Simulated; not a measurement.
# O4Mn4Li4, PBE +U: a self-consistent calculation at fixed positions

Program: an electronic-structure code (development build), plane waves with its own PAW datasets. The cell is a known structure type with other elements put in, at an estimated volume. It was generated, and needn't be a real material.

## Input

Lengths are in Å, energies in eV and positions fractional. Keys for the starting density, mixing and convergence are left out.

```yaml
crystal:
  lattice:
    - [0.0, 0.0, 3.82828761]
    - [4.27855624, -4.27855624, 1.9141443]
    - [4.27855624, 4.27855624, -1.9141443]
  atoms:
    - { symbol: O, position: [0.0, 0.3071, 0.3071] }
    - { symbol: O, position: [0.3071, 0.6929, 0.3071] }
    - { symbol: O, position: [0.0, 0.6929, 0.6929] }
    - { symbol: O, position: [0.6929, 0.3071, 0.6929] }
    - { symbol: Mn, position: [0.1569, 0.0, 0.3138] }
    - { symbol: Mn, position: [0.1569, 0.6862, 0.0] }
    - { symbol: Mn, position: [0.8431, 0.0, 0.6862] }
    - { symbol: Mn, position: [0.8431, 0.3138, 0.0] }
    - { symbol: Li, position: [0.1376, 0.3624, 0.6376] }
    - { symbol: Li, position: [0.5, 0.3624, 0.3624] }
    - { symbol: Li, position: [0.8624, 0.6376, 0.3624] }
    - { symbol: Li, position: [0.5, 0.6376, 0.6376] }
kpoints:
  mp_grid: { grid: [5, 3, 3], shift: [0.5, 0.5, 0.5] }
magnetization:
  spin_polarized: true
scf:
  occupations: { method: fermi_dirac }
hamiltonian:
  pseudopotentials: { kind: paw }
  xc: pbe
  hubbard: { projectors: atomic, sites: [{ species: Mn, l: d, u_eff: 2.96 }] }
basis:
  ecutwfc: 420
```

## Result

- Free energy: -18683.2770 eV per cell, -1556.9397 eV per atom (its zero depends on the PAW datasets)
- Energy extrapolated to zero smearing: -18683.2199 eV per cell
- Valence electrons: 96
- k-points at the start of the run: 23 (the crystal's symmetry wasn't imposed)
- Spin: collinear
- Total spin moment of the cell: about 0.0 μB

Electrons near each atom are the smooth valence density's integral over a sphere (radii in Å: O 0.95, Mn 1.40, Li 1.40). The spheres may overlap, only waves up to 11 Å⁻¹ are summed, and the values aren't ionic charges. The spin moments are the program's own, from other spheres that don't overlap.

| Atom | Electrons | Spin moment, μB |
|---|---|---|
| O 1 | 5.81 | 0.00 |
| O 2 | 5.81 | 0.00 |
| O 3 | 5.81 | 0.00 |
| O 4 | 5.81 | 0.00 |
| Mn 5 | 14.81 | 3.23 |
| Mn 6 | 14.81 | -3.23 |
| Mn 7 | 14.81 | 3.23 |
| Mn 8 | 14.81 | -3.23 |
| Li 9 | 3.66 | 0.00 |
| Li 10 | 3.66 | 0.00 |
| Li 11 | 3.66 | 0.00 |
| Li 12 | 3.66 | 0.00 |

Long-wave Fourier components of the smooth valence density, as its integral over the cell times exp(-iG·r), in electrons:

| h k l | d, Å | Re | Im |
|---|---|---|---|
| 0 0 1 | 6.051 | 1.92 | 0.00 |
| 0 1 0 | 6.051 | 1.92 | 0.00 |
| 0 1 1 | 4.279 | -12.7 | 0.00 |
| 0 1 -1 | 4.279 | -12.7 | 0.00 |
| 1 1 -1 | 3.494 | 29.6 | 0.00 |
| 1 0 -1 | 3.494 | 29.6 | 0.00 |
| 1 1 0 | 3.494 | 29.6 | 0.00 |
| 1 0 0 | 3.494 | 29.6 | 0.00 |
| 0 0 2 | 3.025 | -8.24 | 0.00 |
| 0 2 0 | 3.025 | -8.24 | 0.00 |
| 1 1 -2 | 2.707 | -14.7 | 0.00 |
| 1 2 -1 | 2.707 | -14.7 | 0.00 |
| 1 2 0 | 2.707 | -14.7 | 0.00 |
| 1 0 -2 | 2.707 | -14.7 | 0.00 |

This state isn't known to be the ground state.
